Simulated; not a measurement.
# H2Tl4, PBE: a self-consistent calculation at fixed positions

Program: an electronic-structure code (development build), plane waves with its own PAW datasets. The cell is a known structure type with other elements put in, then strained and with its atoms displaced. It was generated, and needn't be a real material.

## Input

Lengths are in Å, energies in eV and positions fractional. Keys for the starting density, mixing and convergence are left out.

```yaml
crystal:
  lattice:
    - [-0.002472, 0.006305, 5.387412]
    - [3.487703, -3.486111, 2.688017]
    - [3.473373, 3.469309, -2.691221]
  atoms:
    - { symbol: H, position: [0.239149, 0.994242, 0.99314] }
    - { symbol: H, position: [0.755513, 0.998663, 0.011234] }
    - { symbol: Tl, position: [0.656262, 0.502747, 0.816553] }
    - { symbol: Tl, position: [0.160222, 0.183009, 0.502404] }
    - { symbol: Tl, position: [0.331313, 0.491037, 0.166702] }
    - { symbol: Tl, position: [0.841287, 0.814427, 0.511469] }
kpoints:
  mp_grid: { grid: [4, 4, 4], shift: [0.0, 0.5, 0.5] }
magnetization:
  spin_polarized: false
scf:
  occupations: { method: gaussian, width: 0.0844 }
  lower_state_search: "off"
hamiltonian:
  pseudopotentials: { kind: paw }
  xc: pbe
basis:
  ecutwfc: 420
```

## Result

- Free energy: -45805.7358 eV per cell, -7634.2893 eV per atom (its zero depends on the PAW datasets)
- Energy extrapolated to zero smearing: -45805.7287 eV per cell
- Valence electrons: 54
- k-points at the start of the run: 32
- Spin: not polarised

Electrons near each atom are the smooth valence density's integral over a sphere (radii in Å: H 0.66, Tl 1.40). The spheres may overlap, only waves up to 11 Å⁻¹ are summed, and the values aren't ionic charges.

| Atom | Electrons |
|---|---|
| H 1 | 0.52 |
| H 2 | 0.52 |
| Tl 3 | 11.23 |
| Tl 4 | 11.23 |
| Tl 5 | 11.23 |
| Tl 6 | 11.23 |

Long-wave Fourier components of the smooth valence density, as its integral over the cell times exp(-iG·r), in electrons:

| h k l | d, Å | Re | Im |
|---|---|---|---|
| 0 1 0 | 4.934 | -10.1 | -0.28 |
| 0 0 1 | 4.911 | -9.04 | 1.32 |
| 1 0 0 | 4.266 | 0.39 | -0.42 |
| 1 0 -1 | 4.262 | 0.14 | -0.50 |
| 1 1 0 | 4.259 | -1.10 | 0.50 |
| 1 1 -1 | 4.256 | 0.47 | 0.44 |
| 0 1 -1 | 3.481 | -11.0 | -0.02 |
| 0 1 1 | 3.481 | -12.9 | -0.31 |
| 1 -1 0 | 2.702 | 18.9 | -0.02 |
| 1 -1 -1 | 2.701 | -18.1 | -0.17 |
| 1 2 0 | 2.697 | -17.5 | -0.57 |
| 1 2 -1 | 2.696 | 19.1 | 0.84 |
| 2 1 -1 | 2.694 | 23.0 | 0.97 |
| 1 0 1 | 2.694 | -18.8 | -0.77 |

This state isn't known to be the ground state.
